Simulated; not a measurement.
# Cd4Eu2, PBE: a self-consistent calculation at fixed positions

Program: an electronic-structure code (development build), plane waves with its own PAW datasets. The cell is a known structure type with other elements put in, then strained and with its atoms displaced. It was generated, and needn't be a real material.

## Input

Lengths are in Å, energies in eV and positions fractional. Keys for the starting density, mixing and convergence are left out.

```yaml
crystal:
  lattice:
    - [4.852727, -0.024309, 0.012458]
    - [-2.447416, 4.239005, -0.006059]
    - [0.019706, 0.000311, 7.686559]
  atoms:
    - { symbol: Cd, position: [0.267618, 0.597919, 0.411993] }
    - { symbol: Cd, position: [0.69274, 0.364299, 0.938897] }
    - { symbol: Cd, position: [0.298617, 0.651012, 0.063934] }
    - { symbol: Cd, position: [0.592153, 0.362279, 0.554338] }
    - { symbol: Eu, position: [0.024599, 0.02838, 0.270317] }
    - { symbol: Eu, position: [0.04895, 0.042165, 0.755162] }
kpoints:
  mp_grid: { grid: [4, 4, 3], shift: [0.5, 0.5, 0.5] }
magnetization:
  spin_polarized: false
scf:
  occupations: { method: fermi_dirac }
  lower_state_search: "off"
hamiltonian:
  pseudopotentials: { kind: paw }
  xc: pbe
basis:
  ecutwfc: 420
```

## Result

- Free energy: -50537.5692 eV per cell, -8422.9282 eV per atom (its zero depends on the PAW datasets)
- Energy extrapolated to zero smearing: -50536.6911 eV per cell
- Valence electrons: 114
- k-points at the start of the run: 24
- Spin: not polarised

Electrons near each atom are the smooth valence density's integral over a sphere (radii in Å: Cd 1.40, Eu 1.40). The spheres may overlap, only waves up to 11 Å⁻¹ are summed, and the values aren't ionic charges.

| Atom | Electrons |
|---|---|
| Cd 1 | 18.99 |
| Cd 2 | 18.84 |
| Cd 3 | 18.87 |
| Cd 4 | 18.91 |
| Eu 5 | 14.81 |
| Eu 6 | 14.77 |

Long-wave Fourier components of the smooth valence density, as its integral over the cell times exp(-iG·r), in electrons:

| h k l | d, Å | Re | Im |
|---|---|---|---|
| 0 0 1 | 7.686 | -0.43 | -3.75 |
| 1 -1 0 | 4.227 | 1.46 | -3.46 |
| 0 1 0 | 4.227 | -19.8 | -7.48 |
| 1 0 0 | 4.190 | -2.05 | -13.2 |
| 0 0 2 | 3.843 | 18.0 | 7.38 |
| 1 -1 1 | 3.711 | 10.9 | 7.09 |
| 0 1 1 | 3.704 | 20.0 | 7.21 |
| 0 1 -1 | 3.704 | -17.2 | 1.58 |
| 1 -1 -1 | 3.697 | -34.3 | -3.83 |
| 1 0 1 | 3.686 | -16.8 | 1.07 |
| 1 0 -1 | 3.672 | 23.1 | 8.95 |
| 1 -1 2 | 2.850 | -32.2 | -8.11 |
| 0 1 2 | 2.844 | -38.0 | -1.88 |
| 0 1 -2 | 2.843 | -42.1 | 1.70 |

This state isn't known to be the ground state.
